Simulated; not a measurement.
# Pd8Sn4, a composed functional: a self-consistent calculation at fixed positions

Program: an electronic-structure code (development build), plane waves with its own PAW datasets. The cell is a known structure type with other elements put in, at an estimated volume. It was generated, and needn't be a real material.

## Input

Lengths are in Å, energies in eV and positions fractional. Keys for the starting density, mixing and convergence are left out.

```yaml
crystal:
  lattice:
    - [5.734776, 0.0, 0.0]
    - [0.0, 4.242878, 0.0]
    - [0.0, 0.0, 8.157935]
  atoms:
    - { symbol: Pd, position: [0.04, 0.25, 0.21] }
    - { symbol: Pd, position: [0.46, 0.75, 0.71] }
    - { symbol: Pd, position: [0.54, 0.25, 0.29] }
    - { symbol: Pd, position: [0.96, 0.75, 0.79] }
    - { symbol: Pd, position: [0.17, 0.25, 0.57] }
    - { symbol: Pd, position: [0.33, 0.75, 0.07] }
    - { symbol: Pd, position: [0.67, 0.25, 0.93] }
    - { symbol: Pd, position: [0.83, 0.75, 0.43] }
    - { symbol: Sn, position: [0.71, 0.25, 0.61] }
    - { symbol: Sn, position: [0.79, 0.75, 0.11] }
    - { symbol: Sn, position: [0.21, 0.25, 0.89] }
    - { symbol: Sn, position: [0.29, 0.75, 0.39] }
kpoints:
  mp_grid: { grid: [3, 4, 3], shift: [0.0, 0.0, 0.5] }
magnetization:
  spin_polarized: false
scf:
  occupations: { method: fermi_dirac }
  lower_state_search: "off"
hamiltonian:
  pseudopotentials: { kind: paw }
  xc: { exchange: r2scan, correlation: pbe }
basis:
  ecutwfc: 500
```

## Result

- Free energy: -80042.5525 eV per cell, -6670.2127 eV per atom (its zero depends on the PAW datasets)
- Energy extrapolated to zero smearing: -80042.4967 eV per cell
- Valence electrons: 200
- k-points at the start of the run: 12
- Spin: not polarised

Electrons near each atom are the smooth valence density's integral over a sphere (radii in Å: Pd 1.40, Sn 1.40). The spheres may overlap, only waves up to 11 Å⁻¹ are summed, and the values aren't ionic charges.

| Atom | Electrons |
|---|---|
| Pd 1 | 17.39 |
| Pd 2 | 17.39 |
| Pd 3 | 17.39 |
| Pd 4 | 17.39 |
| Pd 5 | 17.47 |
| Pd 6 | 17.47 |
| Pd 7 | 17.47 |
| Pd 8 | 17.47 |
| Sn 9 | 12.42 |
| Sn 10 | 12.42 |
| Sn 11 | 12.42 |
| Sn 12 | 12.42 |

Long-wave Fourier components of the smooth valence density, as its integral over the cell times exp(-iG·r), in electrons:

| h k l | d, Å | Re | Im |
|---|---|---|---|
| 1 0 1 | 4.692 | -3.36 | 0.00 |
| 1 0 -1 | 4.692 | -3.36 | 0.00 |
| 0 0 2 | 4.079 | -5.92 | 0.00 |
| 0 1 1 | 3.764 | -4.98 | 0.00 |
| 0 1 -1 | 3.764 | 4.98 | 0.00 |
| 1 0 2 | 3.324 | -6.53 | 0.00 |
| 1 0 -2 | 3.324 | 6.53 | 0.00 |
| 1 1 1 | 3.147 | 10.2 | 0.00 |
| 1 1 -1 | 3.147 | 10.2 | 0.00 |
| 1 -1 1 | 3.147 | -10.2 | 0.00 |
| 1 -1 -1 | 3.147 | -10.2 | 0.00 |
| 2 0 0 | 2.867 | -12.0 | 0.00 |
| 2 0 1 | 2.705 | 4.59 | 0.00 |
| 2 0 -1 | 2.705 | -4.59 | 0.00 |

This state isn't known to be the ground state.
